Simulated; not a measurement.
# Ba2Rh2Sb2, PBE0: a self-consistent calculation at fixed positions

Program: an electronic-structure code (development build), plane waves with its own PAW datasets. The cell is a known structure type with other elements put in, then strained and with its atoms displaced. It was generated, and needn't be a real material.

## Input

Lengths are in Å, energies in eV and positions fractional. Keys for the starting density, mixing and convergence are left out.

```yaml
crystal:
  lattice:
    - [2.305703, 3.995915, -0.003671]
    - [-2.300951, 3.993172, 0.001297]
    - [-0.009743, -0.002688, 9.201673]
  atoms:
    - { symbol: Ba, position: [0.979787, 0.003081, 0.985339] }
    - { symbol: Ba, position: [0.046401, 0.970173, 0.491359] }
    - { symbol: Rh, position: [0.339866, 0.341897, 0.245864] }
    - { symbol: Rh, position: [0.63656, 0.672473, 0.745516] }
    - { symbol: Sb, position: [0.336636, 0.336697, 0.758452] }
    - { symbol: Sb, position: [0.644136, 0.662958, 0.250653] }
kpoints:
  mp_grid: { grid: [3, 3, 1], shift: [0, 0, 0] }
magnetization:
  spin_polarized: false
scf:
  occupations: { method: fermi_dirac }
hamiltonian:
  pseudopotentials: { kind: paw }
  xc: pbe0
basis:
  ecutwfc: 420
```

## Result

The hybrid ran on the mesh above. Its free energy and density were then corrected to a 5×5×2 mesh, by adding the change that a PBE run showed between the two meshes.

- Free energy: -37694.8445 eV per cell, -6282.4741 eV per atom (its zero depends on the PAW datasets)
- Valence electrons: 84
- k-points at the start of the run: 5
- Spin: not polarised

Electrons near each atom are the smooth valence density's integral over a sphere (radii in Å: Ba 1.40, Rh 1.40, Sb 1.40). The spheres may overlap, only waves up to 11 Å⁻¹ are summed, and the values aren't ionic charges.

| Atom | Electrons |
|---|---|
| Ba 1 | 7.38 |
| Ba 2 | 7.38 |
| Rh 3 | 16.27 |
| Rh 4 | 16.27 |
| Sb 5 | 13.24 |
| Sb 6 | 13.24 |

Long-wave Fourier components of the smooth valence density, as its integral over the cell times exp(-iG·r), in electrons:

| h k l | d, Å | Re | Im |
|---|---|---|---|
| 0 0 1 | 9.202 | 0.64 | 0.31 |
| 0 0 2 | 4.601 | -39.3 | 1.60 |
| 1 1 0 | 3.994 | -8.58 | -0.82 |
| 1 0 0 | 3.993 | -17.7 | -2.75 |
| 0 1 0 | 3.989 | -14.2 | 1.46 |
| 1 0 -1 | 3.666 | 3.13 | 1.15 |
| 1 1 -1 | 3.665 | -4.42 | 2.43 |
| 1 1 1 | 3.663 | 3.84 | 1.82 |
| 0 1 1 | 3.662 | -4.00 | -0.85 |
| 1 0 1 | 3.660 | -3.17 | 0.62 |
| 0 1 -1 | 3.658 | 3.57 | -3.23 |
| 0 0 3 | 3.067 | -1.33 | 0.48 |
| 1 0 -2 | 3.019 | 28.8 | -0.13 |
| 1 1 -2 | 3.017 | 23.2 | -0.21 |

This state isn't known to be the ground state.
